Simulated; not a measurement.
# Ba2F2Bi2S4, a composed functional: a self-consistent calculation at fixed positions

Program: an electronic-structure code (development build), plane waves with its own PAW datasets. The cell is a known structure type with other elements put in, at an estimated volume. It was generated, and needn't be a real material.

## Input

Lengths are in Å, energies in eV and positions fractional. Keys for the starting density, mixing and convergence are left out.

```yaml
crystal:
  lattice:
    - [4.181332, 0.0, 0.0]
    - [0.0, 4.181332, 0.0]
    - [0.0, 0.0, 14.16056]
  atoms:
    - { symbol: Ba, position: [0.25, 0.25, 0.1025] }
    - { symbol: Ba, position: [0.75, 0.75, 0.8975] }
    - { symbol: F, position: [0.75, 0.25, 0.0] }
    - { symbol: F, position: [0.25, 0.75, 0.0] }
    - { symbol: Bi, position: [0.25, 0.25, 0.6286] }
    - { symbol: Bi, position: [0.75, 0.75, 0.3714] }
    - { symbol: S, position: [0.25, 0.25, 0.379] }
    - { symbol: S, position: [0.75, 0.75, 0.621] }
    - { symbol: S, position: [0.25, 0.25, 0.811] }
    - { symbol: S, position: [0.75, 0.75, 0.189] }
kpoints:
  mp_grid: { grid: [4, 4, 2], shift: [0.5, 0.5, 0.5] }
magnetization:
  spin_polarized: false
scf:
  occupations: { method: fermi_dirac, width: 0.0263 }
  lower_state_search: "off"
hamiltonian:
  pseudopotentials: { kind: paw }
  xc: { exchange: rpw86, correlation: lyp }
basis:
  ecutwfc: 420
```

## Result

- Free energy: -42248.6738 eV per cell, -4224.8674 eV per atom (its zero depends on the PAW datasets)
- Energy extrapolated to zero smearing: -42248.6738 eV per cell
- Valence electrons: 88
- k-points at the start of the run: 3
- Spin: not polarised

Electrons near each atom are the smooth valence density's integral over a sphere (radii in Å: Ba 1.40, F 0.96, Bi 1.40, S 1.32). The spheres may overlap, only waves up to 11 Å⁻¹ are summed, and the values aren't ionic charges.

| Atom | Electrons |
|---|---|
| Ba 1 | 7.41 |
| Ba 2 | 7.41 |
| F 3 | 6.75 |
| F 4 | 6.75 |
| Bi 5 | 12.59 |
| Bi 6 | 12.59 |
| S 7 | 5.22 |
| S 8 | 5.22 |
| S 9 | 5.35 |
| S 10 | 5.35 |

Long-wave Fourier components of the smooth valence density, as its integral over the cell times exp(-iG·r), in electrons:

| h k l | d, Å | Re | Im |
|---|---|---|---|
| 0 0 1 | 14.161 | 4.97 | 0.00 |
| 0 0 2 | 7.080 | 9.63 | 0.00 |
| 0 0 3 | 4.720 | 22.5 | 0.00 |
| 0 1 1 | 4.010 | 10.0 | 0.00 |
| 0 1 -1 | 4.010 | -10.0 | 0.00 |
| 1 0 1 | 4.010 | 10.0 | 0.00 |
| 1 0 -1 | 4.010 | -10.0 | 0.00 |
| 0 1 2 | 3.600 | -15.5 | 0.00 |
| 0 1 -2 | 3.600 | 15.5 | 0.00 |
| 1 0 2 | 3.600 | -15.5 | 0.00 |
| 1 0 -2 | 3.600 | 15.5 | 0.00 |
| 0 0 4 | 3.540 | -20.0 | 0.00 |
| 0 1 3 | 3.130 | -2.99 | 0.00 |
| 0 1 -3 | 3.130 | 2.99 | 0.00 |

This state isn't known to be the ground state.
